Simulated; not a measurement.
# O3PbTi, LDA with spin-orbit coupling: a self-consistent calculation at fixed positions

Program: an electronic-structure code (development build), plane waves with its own PAW datasets. The cell is strained, with displaced atoms. It was generated, and needn't be a real material.

## Input

Lengths are in Å, energies in eV and positions fractional. Keys for the starting density, mixing and convergence are left out.

```yaml
crystal:
  lattice:
    - [3.89930997, 0.00500318, 0.00583944]
    - [0.00500318, 3.88783769, -0.0088603]
    - [0.00618482, -0.00938435, 4.07082053]
  atoms:
    - { symbol: O, position: [0.50813896, 0.98485058, 0.61508651] }
    - { symbol: O, position: [0.98642714, 0.49586391, 0.61149019] }
    - { symbol: O, position: [0.49944162, 0.48142541, 0.13373424] }
    - { symbol: Pb, position: [0.00645239, 0.98112688, 0.00074863] }
    - { symbol: Ti, position: [0.49794072, 0.49885875, 0.50353816] }
kpoints:
  mp_grid: { grid: [5, 5, 5], shift: [0.5, 0.5, 0.0] }
magnetization:
  noncollinear: true
  spin_orbit: true
scf:
  occupations: { method: methfessel_paxton, width: 0.045 }
hamiltonian:
  pseudopotentials: { kind: paw_fr }
  xc: lda
basis:
  ecutwfc: 420
```

## Result

- Free energy: -15758.2695 eV per cell, -3151.6539 eV per atom (its zero depends on the PAW datasets)
- Energy extrapolated to zero smearing: -15758.2695 eV per cell
- Valence electrons: 44
- k-points at the start of the run: 63
- Spin: spinor wavefunctions, with every site's spin moment under 0.01 μB

Electrons near each atom are the smooth valence density's integral over a sphere (radii in Å: O 0.95, Pb 1.40, Ti 1.40). The spheres may overlap, only waves up to 11 Å⁻¹ are summed, and the values aren't ionic charges.

| Atom | Electrons |
|---|---|
| O 1 | 5.67 |
| O 2 | 5.67 |
| O 3 | 5.96 |
| Pb 4 | 11.88 |
| Ti 5 | 13.18 |

Long-wave Fourier components of the smooth valence density, as the integral over the cell of the density times exp(-iG·r), in electrons:

| h k l | d, Å | Re | Im |
|---|---|---|---|
| 0 0 1 | 4.071 | -3.67 | 3.05 |
| 1 0 0 | 3.899 | -4.36 | 0.20 |
| 0 1 0 | 3.888 | -4.39 | 0.80 |
| 1 0 1 | 2.820 | 10.6 | 2.25 |
| 0 1 -1 | 2.818 | 11.6 | -2.71 |
| 1 0 -1 | 2.812 | 11.3 | -3.55 |
| 0 1 1 | 2.805 | 10.4 | 3.32 |
| 1 1 0 | 2.757 | 9.30 | 0.50 |
| 1 -1 0 | 2.750 | 9.24 | -1.14 |
| 1 -1 1 | 2.284 | 6.78 | -8.60 |
| 1 1 -1 | 2.284 | 6.67 | 8.24 |
| 1 1 1 | 2.281 | 8.05 | -6.22 |
| 1 -1 -1 | 2.273 | 7.77 | 5.82 |
| 0 0 2 | 2.035 | 9.78 | -9.50 |

This state isn't known to be the ground state.
